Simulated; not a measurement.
# Na4Ag2As2, PBE: a self-consistent calculation at fixed positions

Program: an electronic-structure code (development build), plane waves with its own PAW datasets. The cell is strained, with displaced atoms. It was generated, and needn't be a real material.

## Input

Lengths are in Å, energies in eV and positions fractional. Keys for the starting density, mixing and convergence are left out.

```yaml
crystal:
  lattice:
    - [4.308237, 3.601236, -0.049214]
    - [4.250742, -3.532571, 0.066119]
    - [-0.010751, 0.087597, -5.427213]
  atoms:
    - { symbol: Na, position: [0.677623, 0.97589, 0.737339] }
    - { symbol: Na, position: [0.328325, 0.038377, 0.219366] }
    - { symbol: Na, position: [0.960069, 0.681342, 0.288044] }
    - { symbol: Na, position: [0.050949, 0.32431, 0.784789] }
    - { symbol: Ag, position: [0.499512, 0.505684, 0.004681] }
    - { symbol: Ag, position: [0.496191, 0.501203, 0.492954] }
    - { symbol: As, position: [0.212813, 0.777434, 0.739739] }
    - { symbol: As, position: [0.78623, 0.222535, 0.257249] }
kpoints:
  mp_grid: { grid: [3, 4, 4], shift: [0.5, 0.5, 0.5] }
magnetization:
  spin_polarized: false
scf:
  occupations: { method: fermi_dirac }
  lower_state_search: "off"
hamiltonian:
  pseudopotentials: { kind: paw }
  xc: pbe
basis:
  ecutwfc: 420
```

## Result

- Free energy: -30841.5469 eV per cell, -3855.1934 eV per atom (its zero depends on the PAW datasets)
- Energy extrapolated to zero smearing: -30841.5466 eV per cell
- Valence electrons: 104
- k-points at the start of the run: 24
- Spin: not polarised

Electrons near each atom are the smooth valence density's integral over a sphere (radii in Å: Na 1.40, Ag 1.40, As 1.40). The spheres may overlap, only waves up to 11 Å⁻¹ are summed, and the values aren't ionic charges.

| Atom | Electrons |
|---|---|
| Na 1 | 8.31 |
| Na 2 | 8.32 |
| Na 3 | 8.33 |
| Na 4 | 8.34 |
| Ag 5 | 18.25 |
| Ag 6 | 18.37 |
| As 7 | 14.25 |
| As 8 | 14.25 |

Long-wave Fourier components of the smooth valence density, as the integral over the cell of the density times exp(-iG·r), in electrons:

| h k l | d, Å | Re | Im |
|---|---|---|---|
| 1 0 0 | 5.522 | -19.2 | -0.83 |
| 0 1 0 | 5.435 | -19.9 | 0.14 |
| 0 0 1 | 5.425 | -0.71 | -1.08 |
| 1 1 0 | 4.279 | 35.7 | 0.95 |
| 1 0 1 | 3.914 | 13.1 | -0.91 |
| 0 1 -1 | 3.893 | 13.7 | -4.28 |
| 1 0 -1 | 3.828 | -14.7 | -3.37 |
| 0 1 1 | 3.788 | -12.3 | -2.12 |
| 1 -1 0 | 3.565 | 1.19 | 0.87 |
| 1 1 -1 | 3.367 | 0.22 | -3.52 |
| 1 1 1 | 3.353 | -3.75 | -5.40 |
| 1 -1 1 | 3.025 | -16.5 | 0.37 |
| 1 -1 -1 | 2.936 | 18.2 | 2.43 |
| 2 0 0 | 2.761 | 9.98 | 0.07 |

This state isn't known to be the ground state.
